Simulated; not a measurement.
# Rh4Si4Sm2, PBE: a self-consistent calculation at fixed positions

Program: an electronic-structure code (development build), plane waves with its own PAW datasets. The cell is disordered. It was generated, and needn't be a real material.

## Input

Lengths are in Å, energies in eV and positions fractional. Keys for the starting density, mixing and convergence are left out.

```yaml
crystal:
  lattice:
    - [6.264066, 0.405021, 0.408409]
    - [1.170798, 4.867091, 0.431739]
    - [0.121071, 0.952644, 6.152963]
  atoms:
    - { symbol: Rh, position: [0.208877, 0.091637, 0.527758] }
    - { symbol: Rh, position: [0.347077, 0.549666, 0.462068] }
    - { symbol: Rh, position: [0.642449, 0.488597, 0.860112] }
    - { symbol: Rh, position: [0.951852, 0.889117, 0.342919] }
    - { symbol: Si, position: [0.598231, 0.823064, 0.500888] }
    - { symbol: Si, position: [0.591738, 0.233215, 0.237691] }
    - { symbol: Si, position: [0.742865, 0.321594, 0.517057] }
    - { symbol: Si, position: [0.974182, 0.44019, 0.241332] }
    - { symbol: Sm, position: [0.294617, 0.184007, 0.958421] }
    - { symbol: Sm, position: [0.905185, 0.885091, 0.875073] }
kpoints:
  mp_grid: { grid: [3, 4, 3], shift: [0.0, 0.5, 0.0] }
magnetization:
  spin_polarized: false
scf:
  occupations: { method: fermi_dirac }
  lower_state_search: "off"
hamiltonian:
  pseudopotentials: { kind: paw }
  xc: pbe
basis:
  ecutwfc: 420
```

## Result

- Free energy: -44637.7433 eV per cell, -4463.7743 eV per atom (its zero depends on the PAW datasets)
- Energy extrapolated to zero smearing: -44636.9497 eV per cell
- Valence electrons: 116
- k-points at the start of the run: 18
- Spin: not polarised

Electrons near each atom are the smooth valence density's integral over a sphere (radii in Å: Rh 1.40, Si 1.40, Sm 1.40). The spheres may overlap, only waves up to 11 Å⁻¹ are summed, and the values aren't ionic charges.

| Atom | Electrons |
|---|---|
| Rh 1 | 16.42 |
| Rh 2 | 16.40 |
| Rh 3 | 16.35 |
| Rh 4 | 16.54 |
| Si 5 | 3.86 |
| Si 6 | 3.90 |
| Si 7 | 4.06 |
| Si 8 | 3.73 |
| Sm 9 | 13.77 |
| Sm 10 | 13.85 |

Long-wave Fourier components of the smooth valence density, as the integral over the cell of the density times exp(-iG·r), in electrons:

| h k l | d, Å | Re | Im |
|---|---|---|---|
| 0 0 1 | 6.047 | -11.3 | 5.43 |
| 1 0 0 | 5.999 | 5.44 | -9.24 |
| 0 1 0 | 4.675 | 6.98 | -1.74 |
| 1 1 0 | 4.341 | 13.8 | 5.31 |
| 1 0 1 | 4.311 | -8.39 | 9.44 |
| 1 0 -1 | 4.209 | 2.65 | 27.7 |
| 0 1 1 | 4.171 | 2.27 | -12.0 |
| 1 1 1 | 3.969 | 1.30 | -1.72 |
| 0 1 -1 | 3.357 | -7.42 | -1.16 |
| 1 -1 0 | 3.261 | 42.3 | -17.8 |
| 1 1 -1 | 3.205 | -23.4 | 1.67 |
| 1 -1 -1 | 3.056 | -8.00 | -19.8 |
| 0 0 2 | 3.024 | 20.9 | 34.1 |
| 2 0 0 | 2.999 | -9.82 | 11.5 |

This state isn't known to be the ground state. Spin polarisation was switched off, and a magnetic state may lie much lower.
